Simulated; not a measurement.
# Sr2ZnLiO6, r2SCAN0: a self-consistent calculation at fixed positions

Program: an electronic-structure code (development build), plane waves with its own PAW datasets. The cell is a known structure type with other elements put in, at an estimated volume. It was generated, and needn't be a real material.

## Input

Lengths are in Å, energies in eV and positions fractional. Keys for the starting density, mixing and convergence are left out.

```yaml
crystal:
  lattice:
    - [0.0, 5.550831, 0.0]
    - [5.550831, 0.0, 0.0]
    - [2.775415, 2.775415, -3.967476]
  atoms:
    - { symbol: Sr, position: [0.75, 0.25, 0.5] }
    - { symbol: Sr, position: [0.25, 0.75, 0.5] }
    - { symbol: Zn, position: [0.0, 0.0, 0.0] }
    - { symbol: Li, position: [0.5, 0.5, 0.0] }
    - { symbol: O, position: [0.26114, 0.26114, 0.47772] }
    - { symbol: O, position: [0.73886, 0.73886, 0.52228] }
    - { symbol: O, position: [0.29333, 0.22558, 0.0] }
    - { symbol: O, position: [0.22558, 0.70667, 0.0] }
    - { symbol: O, position: [0.70667, 0.77442, 0.0] }
    - { symbol: O, position: [0.77442, 0.29333, 0.0] }
kpoints:
  mp_grid: { grid: [2, 2, 3], shift: [0, 0, 0] }
magnetization:
  spin_polarized: false
scf:
  occupations: { method: cold, width: 0.0341 }
hamiltonian:
  pseudopotentials: { kind: paw }
  xc: r2scan0
basis:
  ecutwfc: 500
```

## Result

The hybrid ran on the mesh above. Its free energy and density were then corrected to a 4×4×5 mesh, by adding the change that an r2SCAN run showed between the two meshes.

- Free energy: -14041.9889 eV per cell, -1404.1989 eV per atom (its zero depends on the PAW datasets)
- Valence electrons: 71
- k-points at the start of the run: 8
- Spin: not polarised

Electrons near each atom are the smooth valence density's integral over a sphere (radii in Å: Sr 1.40, Zn 1.40, Li 1.40, O 0.95). The spheres may overlap, only waves up to 11 Å⁻¹ are summed, and the values aren't ionic charges.

| Atom | Electrons |
|---|---|
| Sr 1 | 8.00 |
| Sr 2 | 8.00 |
| Zn 3 | 11.70 |
| Li 4 | 4.61 |
| O 5 | 5.48 |
| O 6 | 5.48 |
| O 7 | 5.49 |
| O 8 | 5.50 |
| O 9 | 5.49 |
| O 10 | 5.50 |

Long-wave Fourier components of the smooth valence density, as its integral over the cell times exp(-iG·r), in electrons:

| h k l | d, Å | Re | Im |
|---|---|---|---|
| 0 1 0 | 4.548 | 5.57 | 0.00 |
| 0 1 1 | 4.548 | 5.57 | 0.00 |
| 1 0 0 | 4.548 | 5.58 | 0.00 |
| 1 0 1 | 4.548 | 5.58 | 0.00 |
| 0 0 1 | 3.967 | 9.68 | 0.00 |
| 1 1 1 | 3.925 | 8.75 | 0.00 |
| 1 -1 0 | 3.925 | 8.66 | 0.00 |
| 1 1 0 | 2.790 | 9.14 | 0.00 |
| 1 -1 1 | 2.790 | 9.08 | 0.00 |
| 1 -1 -1 | 2.790 | 9.11 | 0.00 |
| 1 1 2 | 2.790 | 9.07 | 0.00 |
| 0 2 1 | 2.775 | 11.3 | 0.00 |
| 2 0 1 | 2.775 | 11.3 | 0.00 |
| 0 1 2 | 2.388 | 6.35 | 0.00 |

This state isn't known to be the ground state.
